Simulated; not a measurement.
# TiCo3N, B3LYP: a self-consistent calculation at fixed positions

Program: an electronic-structure code (development build), plane waves with its own PAW datasets. The cell is a known structure type with other elements put in, at an estimated volume. It was generated, and needn't be a real material.

## Input

Lengths are in Å, energies in eV and positions fractional. Keys for the starting density, mixing and convergence are left out.

```yaml
crystal:
  lattice:
    - [3.679271, 0.0, 0.0]
    - [0.0, 3.679271, 0.0]
    - [0.0, 0.0, 3.679271]
  atoms:
    - { symbol: Ti, position: [0.0, 0.0, 0.0], spin: 1.0 }
    - { symbol: Co, position: [0.0, 0.5, 0.5], spin: -3.0 }
    - { symbol: Co, position: [0.5, 0.0, 0.5], spin: 3.0 }
    - { symbol: Co, position: [0.5, 0.5, 0.0], spin: -3.0 }
    - { symbol: "N", position: [0.5, 0.5, 0.5] }
kpoints:
  mp_grid: { grid: [5, 5, 5], shift: [0, 0, 0] }
magnetization:
  spin_polarized: true
scf:
  occupations: { method: fermi_dirac }
hamiltonian:
  pseudopotentials: { kind: paw }
  xc: b3lyp
basis:
  ecutwfc: 420
```

## Result

- Free energy: -18284.8982 eV per cell, -3656.9796 eV per atom (its zero depends on the PAW datasets)
- Energy extrapolated to zero smearing: -18284.8904 eV per cell
- Valence electrons: 68
- k-points at the start of the run: 18
- Spin: collinear
- Total spin moment of the cell: about 4.0 μB

Electrons near each atom are the smooth valence density's integral over a sphere (radii in Å: Ti 1.40, Co 1.39, N 1.02). The spheres may overlap, only waves up to 11 Å⁻¹ are summed, and the values aren't ionic charges. The spin moments are the program's own, from other spheres that don't overlap.

| Atom | Electrons | Spin moment, μB |
|---|---|---|
| Ti 1 | 11.10 | 0.18 |
| Co 2 | 17.81 | 1.22 |
| Co 3 | 17.80 | 1.23 |
| Co 4 | 17.80 | 1.23 |
| N 5 | 5.40 | 0.19 |

Long-wave Fourier components of the smooth valence density, as its integral over the cell times exp(-iG·r), in electrons:

| h k l | d, Å | Re | Im |
|---|---|---|---|
| 0 0 1 | 3.679 | -9.18 | 0.00 |
| 0 1 0 | 3.679 | -9.18 | 0.00 |
| 1 0 0 | 3.679 | -9.12 | 0.00 |
| 0 1 1 | 2.602 | -2.45 | 0.00 |
| 0 1 -1 | 2.602 | -2.45 | 0.00 |
| 1 0 1 | 2.602 | -2.41 | 0.00 |
| 1 0 -1 | 2.602 | -2.41 | 0.00 |
| 1 1 0 | 2.602 | -2.41 | 0.00 |
| 1 -1 0 | 2.602 | -2.41 | 0.00 |
| 1 1 1 | 2.124 | 33.1 | 0.00 |
| 1 1 -1 | 2.124 | 33.1 | 0.00 |
| 1 -1 1 | 2.124 | 33.1 | 0.00 |
| 1 -1 -1 | 2.124 | 33.1 | 0.00 |
| 0 0 2 | 1.840 | 32.7 | 0.00 |

This state isn't known to be the ground state. A hybrid can settle in a wrong state on a partly filled d or f shell, so these values are doubtful.
